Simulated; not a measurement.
# Sn2O2I2, a composed functional: a self-consistent calculation at fixed positions

Program: an electronic-structure code (development build), plane waves with its own PAW datasets. The cell is a known structure type with other elements put in, then strained and with its atoms displaced. It was generated, and needn't be a real material.

## Input

Lengths are in Å, energies in eV and positions fractional. Keys for the starting density, mixing and convergence are left out.

```yaml
crystal:
  lattice:
    - [4.077519, -0.007404, -0.024196]
    - [-0.007404, 4.112533, 0.066418]
    - [-0.042653, 0.117084, 6.910594]
  atoms:
    - { symbol: Sn, position: [0.008998, 0.488853, 0.138222] }
    - { symbol: Sn, position: [0.49425, 0.039566, 0.852496] }
    - { symbol: O, position: [0.063503, 0.021891, 0.9922] }
    - { symbol: O, position: [0.489108, 0.49498, 0.009421] }
    - { symbol: I, position: [0.015453, 0.555787, 0.667156] }
    - { symbol: I, position: [0.459825, 0.955637, 0.335577] }
kpoints:
  mp_grid: { grid: [5, 5, 3], shift: [0.5, 0.5, 0.5] }
magnetization:
  spin_polarized: false
scf:
  occupations: { method: fermi_dirac }
  lower_state_search: "off"
hamiltonian:
  pseudopotentials: { kind: paw }
  xc: { exchange: slater, correlation: vwn5 }
basis:
  ecutwfc: 420
```

## Result

- Free energy: -27582.3007 eV per cell, -4597.0501 eV per atom (its zero depends on the PAW datasets)
- Energy extrapolated to zero smearing: -27582.2474 eV per cell
- Valence electrons: 74
- k-points at the start of the run: 38
- Spin: not polarised

Electrons near each atom are the smooth valence density's integral over a sphere (radii in Å: Sn 1.40, O 0.95, I 1.40). The spheres may overlap, only waves up to 11 Å⁻¹ are summed, and the values aren't ionic charges.

| Atom | Electrons |
|---|---|
| Sn 1 | 12.21 |
| Sn 2 | 12.28 |
| O 3 | 5.66 |
| O 4 | 5.63 |
| I 5 | 15.13 |
| I 6 | 15.12 |

Long-wave Fourier components of the smooth valence density, as its integral over the cell times exp(-iG·r), in electrons:

| h k l | d, Å | Re | Im |
|---|---|---|---|
| 0 0 1 | 6.907 | 11.3 | 0.52 |
| 0 1 0 | 4.111 | -0.04 | 3.74 |
| 1 0 0 | 4.077 | -0.07 | -7.59 |
| 0 1 1 | 3.585 | -0.27 | -10.4 |
| 1 0 -1 | 3.530 | 1.64 | -6.36 |
| 1 0 1 | 3.493 | -1.51 | 4.86 |
| 0 1 -1 | 3.482 | -1.52 | -1.93 |
| 0 0 2 | 3.454 | -5.66 | -0.14 |
| 1 -1 0 | 2.900 | -26.0 | -4.37 |
| 1 1 0 | 2.890 | -24.7 | -0.96 |
| 1 -1 -1 | 2.705 | 3.77 | -0.58 |
| 0 1 2 | 2.688 | 1.12 | 27.1 |
| 1 1 1 | 2.680 | -1.81 | -1.01 |
| 1 1 -1 | 2.652 | 15.2 | 0.14 |

This state isn't known to be the ground state.
